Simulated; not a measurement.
# Ni4Tm4Pb2, PBE +U: a self-consistent calculation at fixed positions

Program: an electronic-structure code (development build), plane waves with its own PAW datasets. The cell is a known structure type with other elements put in, then strained and with its atoms displaced. It was generated, and needn't be a real material.

## Input

Lengths are in Å, energies in eV and positions fractional. Keys for the starting density, mixing and convergence are left out.

```yaml
crystal:
  lattice:
    - [7.444248, 0.018064, 0.386889]
    - [0.018064, 7.48245, 0.015419]
    - [0.195749, 0.007802, 3.726724]
  atoms:
    - { symbol: Ni, position: [0.389821, 0.883847, 0.021009], spin: 2.0 }
    - { symbol: Ni, position: [0.118038, 0.393887, 0.021712], spin: -2.0 }
    - { symbol: Ni, position: [0.637422, 0.120741, 0.973777], spin: 2.0 }
    - { symbol: Ni, position: [0.905259, 0.628295, 0.969233], spin: -2.0 }
    - { symbol: Tm, position: [0.167227, 0.657368, 0.512311], spin: 2.0 }
    - { symbol: Tm, position: [0.32901, 0.182965, 0.498892], spin: -2.0 }
    - { symbol: Tm, position: [0.810158, 0.328033, 0.483279], spin: 2.0 }
    - { symbol: Tm, position: [0.656255, 0.826156, 0.508197], spin: -2.0 }
    - { symbol: Pb, position: [0.005077, 0.009896, 0.984922] }
    - { symbol: Pb, position: [0.485192, 0.500358, 0.023503] }
kpoints:
  mp_grid: { grid: [3, 3, 5], shift: [0.5, 0.0, 0.0] }
magnetization:
  spin_polarized: true
scf:
  occupations: { method: fermi_dirac }
hamiltonian:
  pseudopotentials: { kind: paw }
  xc: pbe
  hubbard:
    projectors: atomic
    sites:
      - { species: Ni, l: d, u_eff: 3.92 }
      - { species: Tm, l: f, u_eff: 5.19 }
basis:
  ecutwfc: 420
```

## Result

- Free energy: -98812.4374 eV per cell, -9881.2437 eV per atom (its zero depends on the PAW datasets)
- Energy extrapolated to zero smearing: -98812.3179 eV per cell
- Valence electrons: 192
- k-points at the start of the run: 23
- Spin: collinear
- Total spin moment of the cell: about 0.0 μB

Electrons near each atom are the smooth valence density's integral over a sphere (radii in Å: Ni 1.38, Tm 1.40, Pb 1.40). The spheres may overlap, only waves up to 11 Å⁻¹ are summed, and the values aren't ionic charges. The spin moments are the program's own, from other spheres that don't overlap.

| Atom | Electrons | Spin moment, μB |
|---|---|---|
| Ni 1 | 17.61 | 0.00 |
| Ni 2 | 17.69 | 0.00 |
| Ni 3 | 17.63 | 0.00 |
| Ni 4 | 17.66 | 0.00 |
| Tm 5 | 21.08 | 1.10 |
| Tm 6 | 20.97 | -1.08 |
| Tm 7 | 21.01 | 1.07 |
| Tm 8 | 20.98 | -1.08 |
| Pb 9 | 12.07 | 0.00 |
| Pb 10 | 12.15 | 0.00 |

Long-wave Fourier components of the smooth valence density, as its integral over the cell times exp(-iG·r), in electrons:

| h k l | d, Å | Re | Im |
|---|---|---|---|
| 0 1 0 | 7.482 | -3.39 | -0.86 |
| 1 0 0 | 7.414 | -1.00 | -1.14 |
| 1 1 0 | 5.278 | -29.6 | 6.67 |
| 1 -1 0 | 5.255 | -33.8 | 4.38 |
| 0 2 0 | 3.741 | -15.2 | -1.95 |
| 0 0 1 | 3.712 | 6.97 | 1.15 |
| 2 0 0 | 3.707 | -12.8 | -4.62 |
| 1 0 1 | 3.467 | 0.90 | 1.17 |
| 1 2 0 | 3.346 | -7.11 | -13.7 |
| 1 -2 0 | 3.334 | 15.4 | 3.22 |
| 0 1 1 | 3.330 | -1.30 | 4.22 |
| 2 1 0 | 3.328 | 10.6 | 13.6 |
| 0 1 -1 | 3.320 | 6.24 | -0.60 |
| 2 -1 0 | 3.316 | -11.6 | -10.9 |

This state isn't known to be the ground state. An open f shell has many self-consistent states, and a run often ends in a higher one.
